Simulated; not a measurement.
# W2BiCuO8, PBE: a self-consistent calculation at fixed positions

Program: an electronic-structure code (development build), plane waves with its own PAW datasets. The cell matches entry 2002544 of the Crystallography Open Database, at 0.985 times its volume per atom.

## Input

Lengths are in Å, energies in eV and positions fractional. Keys for the starting density, mixing and convergence are left out.

```yaml
crystal:
  lattice:
    - [6.042552, 0.0, 0.0]
    - [-2.097504, 5.676368, 0.0]
    - [-0.161639, -2.087188, 4.518713]
  atoms:
    - { symbol: W, position: [0.0449, 0.6198, 0.3987] }
    - { symbol: W, position: [0.3816, 0.5812, 0.8943] }
    - { symbol: Bi, position: [0.7119, 0.0995, 0.6489] }
    - { symbol: Cu, position: [0.2125, 0.1007, 0.1463] }
    - { symbol: O, position: [0.167, 0.794, 0.186] }
    - { symbol: O, position: [0.943, 0.847, 0.621] }
    - { symbol: O, position: [0.796, 0.367, 0.119] }
    - { symbol: O, position: [0.204, 0.392, 0.102] }
    - { symbol: O, position: [0.497, 0.365, 0.647] }
    - { symbol: O, position: [0.66, 0.815, 0.096] }
    - { symbol: O, position: [0.047, 0.411, 0.617] }
    - { symbol: O, position: [0.371, 0.792, 0.685] }
kpoints:
  mp_grid: { grid: [3, 4, 4], shift: [0.0, 0.0, 0.0] }
magnetization:
  spin_polarized: false
scf:
  occupations: { method: fermi_dirac }
  lower_state_search: "off"
hamiltonian:
  pseudopotentials: { kind: paw }
  xc: pbe
basis:
  ecutwfc: 420
```

## Result

- Free energy: -44330.8973 eV per cell, -3694.2414 eV per atom (its zero depends on the PAW datasets)
- Energy extrapolated to zero smearing: -44330.8969 eV per cell
- Valence electrons: 110
- k-points at the start of the run: 26
- Spin: not polarised

Electrons near each atom are the smooth valence density's integral over a sphere (radii in Å: W 1.40, Bi 1.40, Cu 1.40, O 0.95). The spheres may overlap, only waves up to 11 Å⁻¹ are summed, and the values aren't ionic charges.

| Atom | Electrons |
|---|---|
| W 1 | 14.17 |
| W 2 | 13.77 |
| Bi 3 | 12.60 |
| Cu 4 | 18.77 |
| O 5 | 5.88 |
| O 6 | 5.83 |
| O 7 | 5.80 |
| O 8 | 5.83 |
| O 9 | 5.75 |
| O 10 | 5.79 |
| O 11 | 5.80 |
| O 12 | 5.80 |

Long-wave Fourier components of the smooth valence density, as the integral over the cell of the density times exp(-iG·r), in electrons:

| h k l | d, Å | Re | Im |
|---|---|---|---|
| 1 0 0 | 5.565 | 7.84 | -19.8 |
| 0 1 0 | 5.153 | -2.03 | 1.24 |
| 1 -1 0 | 4.831 | -5.25 | 4.25 |
| 0 0 1 | 4.519 | 5.09 | -2.78 |
| 0 1 -1 | 4.445 | 2.74 | 0.71 |
| 1 0 -1 | 3.888 | 5.49 | 2.43 |
| 1 -1 1 | 3.755 | -1.69 | -1.71 |
| 1 1 -1 | 3.246 | 16.4 | -36.5 |
| 1 0 1 | 3.221 | -22.8 | -28.7 |
| 1 1 0 | 3.210 | 1.40 | 4.12 |
| 2 -1 0 | 2.980 | -14.0 | -23.7 |
| 1 -1 -1 | 2.979 | 32.6 | 9.22 |
| 1 -2 1 | 2.877 | 17.3 | -27.7 |
| 0 1 1 | 2.855 | -0.52 | -8.90 |

This state isn't known to be the ground state.
